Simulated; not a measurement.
# PdCoF2, PBE: a self-consistent calculation at fixed positions

Program: an electronic-structure code (development build), plane waves with its own PAW datasets. The cell is a known structure type with other elements put in, then strained and with its atoms displaced. It was generated, and needn't be a real material.

## Input

Lengths are in Å, energies in eV and positions fractional. Keys for the starting density, mixing and convergence are left out.

```yaml
crystal:
  lattice:
    - [1.49183, 2.578033, -0.006258]
    - [-1.491026, 2.577569, 0.006074]
    - [-0.026102, -1.718757, 6.201794]
  atoms:
    - { symbol: Pd, position: [0.992236, 0.964687, 0.997062] }
    - { symbol: Co, position: [0.526461, 0.444806, 0.473758] }
    - { symbol: F, position: [0.123463, 0.118978, 0.349559] }
    - { symbol: F, position: [0.846403, 0.859285, 0.635054] }
kpoints:
  mp_grid: { grid: [7, 7, 3], shift: [0.5, 0.0, 0.0] }
magnetization:
  spin_polarized: false
scf:
  occupations: { method: methfessel_paxton, width: 0.0361 }
  lower_state_search: "off"
hamiltonian:
  pseudopotentials: { kind: paw }
  xc: pbe
basis:
  ecutwfc: 420
```

## Result

- Free energy: -13711.6843 eV per cell, -3427.9211 eV per atom (its zero depends on the PAW datasets)
- Energy extrapolated to zero smearing: -13711.6841 eV per cell
- Valence electrons: 49
- k-points at the start of the run: 74
- Spin: not polarised

Electrons near each atom are the smooth valence density's integral over a sphere (radii in Å: Pd 1.40, Co 1.39, F 0.96). The spheres may overlap, only waves up to 11 Å⁻¹ are summed, and the values aren't ionic charges.

| Atom | Electrons |
|---|---|
| Pd 1 | 17.07 |
| Co 2 | 17.63 |
| F 3 | 6.81 |
| F 4 | 6.74 |

Long-wave Fourier components of the smooth valence density, as its integral over the cell times exp(-iG·r), in electrons:

| h k l | d, Å | Re | Im |
|---|---|---|---|
| 0 0 1 | 6.202 | -7.39 | -2.64 |
| 0 0 2 | 3.101 | 21.7 | 4.31 |
| 0 1 0 | 2.559 | 5.64 | -1.27 |
| 1 0 0 | 2.555 | 4.90 | 3.01 |
| 1 1 -1 | 2.553 | 6.39 | 3.27 |
| 1 0 -1 | 2.493 | 22.4 | -3.33 |
| 1 1 0 | 2.484 | 19.5 | 4.49 |
| 0 1 -1 | 2.483 | 22.1 | 4.05 |
| 0 1 1 | 2.264 | 9.00 | 6.30 |
| 1 1 -2 | 2.255 | 10.7 | -0.12 |
| 1 0 1 | 2.251 | 10.6 | -0.70 |
| 1 0 -2 | 2.129 | -8.27 | 4.96 |
| 1 1 1 | 2.119 | -7.54 | -2.37 |
| 0 1 -2 | 2.114 | -9.39 | 1.53 |

This state isn't known to be the ground state.
